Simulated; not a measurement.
# Ce4Ga12, PBE: a self-consistent calculation at fixed positions

Program: an electronic-structure code (development build), plane waves with its own PAW datasets. The cell is disordered. It was generated, and needn't be a real material.

## Input

Lengths are in Å, energies in eV and positions fractional. Keys for the starting density, mixing and convergence are left out.

```yaml
crystal:
  lattice:
    - [6.494592, 0.174008, -1.462273]
    - [-1.647093, 6.999052, -0.955904]
    - [-0.053797, -0.661287, 7.398713]
  atoms:
    - { symbol: Ce, position: [0.866592, 0.365564, 0.826551] }
    - { symbol: Ce, position: [0.35486, 0.570408, 0.181689] }
    - { symbol: Ce, position: [0.863626, 0.825066, 0.250566] }
    - { symbol: Ce, position: [0.864753, 0.373168, 0.281369] }
    - { symbol: Ga, position: [0.43642, 0.190467, 0.063483] }
    - { symbol: Ga, position: [0.046907, 0.181425, 0.540591] }
    - { symbol: Ga, position: [0.151579, 0.044512, 0.782521] }
    - { symbol: Ga, position: [0.595122, 0.699789, 0.853967] }
    - { symbol: Ga, position: [0.498176, 0.833696, 0.570928] }
    - { symbol: Ga, position: [0.329184, 0.84511, 0.952861] }
    - { symbol: Ga, position: [0.296988, 0.458785, 0.541597] }
    - { symbol: Ga, position: [0.660169, 0.553329, 0.550768] }
    - { symbol: Ga, position: [0.129228, 0.728069, 0.571278] }
    - { symbol: Ga, position: [0.921376, 0.058384, 0.995896] }
    - { symbol: Ga, position: [0.221595, 0.155996, 0.285644] }
    - { symbol: Ga, position: [0.949867, 0.75691, 0.819928] }
kpoints:
  mp_grid: { grid: [3, 3, 3], shift: [0.5, 0.0, 0.5] }
magnetization:
  spin_polarized: false
scf:
  occupations: { method: fermi_dirac }
  lower_state_search: "off"
hamiltonian:
  pseudopotentials: { kind: paw }
  xc: pbe
basis:
  ecutwfc: 420
```

## Result

- Free energy: -71695.2557 eV per cell, -4480.9535 eV per atom (its zero depends on the PAW datasets)
- Energy extrapolated to zero smearing: -71694.8284 eV per cell
- Valence electrons: 204
- k-points at the start of the run: 14
- Spin: not polarised

Electrons near each atom are the smooth valence density's integral over a sphere (radii in Å: Ce 1.40, Ga 1.40). The spheres may overlap, only waves up to 11 Å⁻¹ are summed, and the values aren't ionic charges.

| Atom | Electrons |
|---|---|
| Ce 1 | 9.43 |
| Ce 2 | 9.41 |
| Ce 3 | 9.47 |
| Ce 4 | 9.51 |
| Ga 5 | 12.29 |
| Ga 6 | 12.53 |
| Ga 7 | 12.62 |
| Ga 8 | 12.41 |
| Ga 9 | 12.13 |
| Ga 10 | 12.38 |
| Ga 11 | 12.43 |
| Ga 12 | 12.51 |
| Ga 13 | 12.45 |
| Ga 14 | 12.45 |
| Ga 15 | 12.30 |
| Ga 16 | 12.65 |

Long-wave Fourier components of the smooth valence density, as its integral over the cell times exp(-iG·r), in electrons:

| h k l | d, Å | Re | Im |
|---|---|---|---|
| 0 0 1 | 6.976 | -2.90 | 20.0 |
| 0 1 0 | 6.897 | 5.99 | 15.3 |
| 1 0 0 | 6.314 | 15.1 | -19.9 |
| 0 1 -1 | 5.718 | 55.9 | -5.69 |
| 1 0 -1 | 5.490 | -0.30 | 2.10 |
| 1 -1 0 | 5.296 | 29.1 | 0.92 |
| 0 1 1 | 4.362 | -1.25 | 1.13 |
| 1 1 -1 | 4.316 | -14.4 | -2.12 |
| 1 -1 -1 | 4.274 | -8.27 | -11.0 |
| 1 1 0 | 4.205 | 8.75 | -33.5 |
| 1 -1 1 | 4.164 | -2.52 | -15.3 |
| 1 0 1 | 4.149 | -7.38 | 14.7 |
| 0 1 -2 | 3.508 | 5.60 | -7.66 |
| 0 0 2 | 3.488 | 17.6 | -4.03 |

This state isn't known to be the ground state.
